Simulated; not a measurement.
# Ti8O16, PBE +U: a self-consistent calculation at fixed positions

Program: an electronic-structure code (development build), plane waves with its own PAW datasets. The cell is a crystal's, with a point defect. It was generated, and needn't be a real material.

## Input

Lengths are in Å, energies in eV and positions fractional. Keys for the starting density, mixing and convergence are left out.

```yaml
crystal:
  lattice:
    - [4.64509174, 4.64509174, 0.0]
    - [-4.64509174, 4.64509174, 0.0]
    - [0.0, 0.0, 5.99216834]
  atoms:
    - { symbol: Ti, position: [0.0, 0.0, 0.0], spin: 1.0 }
    - { symbol: Ti, position: [0.0, 0.0, 0.5] }
    - { symbol: Ti, position: [0.5, 0.5, 0.0] }
    - { symbol: Ti, position: [0.5, 0.5, 0.5] }
    - { symbol: Ti, position: [0.5, 0.0, 0.25] }
    - { symbol: Ti, position: [0.5, 0.0, 0.75] }
    - { symbol: Ti, position: [0.0, 0.5, 0.25] }
    - { symbol: Ti, position: [0.0, 0.5, 0.75] }
    - { symbol: O, position: [0.324598332, 0.0, 0.0] }
    - { symbol: O, position: [0.304, 0.0, 0.5] }
    - { symbol: O, position: [0.804, 0.5, 0.0] }
    - { symbol: O, position: [0.804, 0.5, 0.5] }
    - { symbol: O, position: [0.675401668, 0.0, 0.0] }
    - { symbol: O, position: [0.696, 0.0, 0.5] }
    - { symbol: O, position: [0.196, 0.5, 0.0] }
    - { symbol: O, position: [0.196, 0.5, 0.5] }
    - { symbol: O, position: [0.5, 0.696, 0.25] }
    - { symbol: O, position: [0.5, 0.696, 0.75] }
    - { symbol: O, position: [0.0, 0.209426351, 0.267125447] }
    - { symbol: O, position: [0.0, 0.209426351, 0.732874553] }
    - { symbol: O, position: [0.5, 0.304, 0.25] }
    - { symbol: O, position: [0.5, 0.304, 0.75] }
    - { symbol: O, position: [0.0, 0.790573649, 0.267125447] }
    - { symbol: O, position: [0.0, 0.790573649, 0.732874553] }
kpoints:
  mp_grid: { grid: [3, 3, 3], shift: [0.0, 0.0, 0.5] }
magnetization:
  spin_polarized: true
scf:
  occupations: { method: fermi_dirac, width: 0.0158 }
hamiltonian:
  pseudopotentials: { kind: paw }
  xc: pbe
  hubbard:
    projectors: all-electron-ortho-atomic
    sites: [{ species: Ti, l: d, u_eff: 4.58 }]
basis:
  ecutwfc: 420
total_charge: -1
```

## Result

- Free energy: -29067.9853 eV per cell, -1211.1661 eV per atom (its zero depends on the PAW datasets)
- Energy extrapolated to zero smearing: -29067.9853 eV per cell
- Valence electrons: 193
- k-points at the start of the run: 8
- Spin: collinear
- Total spin moment of the cell: about 1.0 μB

Electrons near each atom are the smooth valence density's integral over a sphere (radii in Å: Ti 1.40, O 0.95). The spheres may overlap, only waves up to 11 Å⁻¹ are summed, and the values aren't ionic charges. The spin moments are the program's own, from other spheres that don't overlap.

| Atom | Electrons | Spin moment, μB |
|---|---|---|
| Ti 1 | 11.03 | 0.74 |
| Ti 2 | 11.78 | 0.01 |
| Ti 3 | 11.68 | 0.00 |
| Ti 4 | 11.68 | 0.00 |
| Ti 5 | 11.95 | 0.00 |
| Ti 6 | 11.95 | 0.00 |
| Ti 7 | 11.93 | 0.01 |
| Ti 8 | 11.93 | 0.01 |
| O 9 | 5.84 | -0.01 |
| O 10 | 5.80 | 0.00 |
| O 11 | 5.80 | 0.00 |
| O 12 | 5.80 | 0.00 |
| O 13 | 5.84 | -0.01 |
| O 14 | 5.80 | 0.00 |
| O 15 | 5.80 | 0.00 |
| O 16 | 5.80 | 0.00 |
| O 17 | 5.80 | 0.00 |
| O 18 | 5.80 | 0.00 |
| O 19 | 5.80 | 0.00 |
| O 20 | 5.80 | 0.00 |
| O 21 | 5.80 | 0.00 |
| O 22 | 5.80 | 0.00 |
| O 23 | 5.80 | 0.00 |
| O 24 | 5.80 | 0.00 |

Long-wave Fourier components of the smooth valence density, as its integral over the cell times exp(-iG·r), in electrons:

| h k l | d, Å | Re | Im |
|---|---|---|---|
| 0 1 0 | 6.569 | -1.82 | 0.00 |
| 1 0 0 | 6.569 | -1.19 | 0.00 |
| 0 0 1 | 5.992 | -2.45 | 0.00 |
| 1 1 0 | 4.645 | -2.99 | 0.00 |
| 1 -1 0 | 4.645 | -2.99 | 0.00 |
| 0 1 1 | 4.427 | -0.52 | 0.00 |
| 0 1 -1 | 4.427 | -0.52 | 0.00 |
| 1 0 1 | 4.427 | -3.52 | 0.00 |
| 1 0 -1 | 4.427 | -3.52 | 0.00 |
| 1 1 1 | 3.671 | -1.67 | 0.00 |
| 1 1 -1 | 3.671 | -1.67 | 0.00 |
| 1 -1 1 | 3.671 | -1.67 | 0.00 |
| 1 -1 -1 | 3.671 | -1.67 | 0.00 |
| 0 2 0 | 3.285 | 66.7 | 0.00 |

This state isn't known to be the ground state.
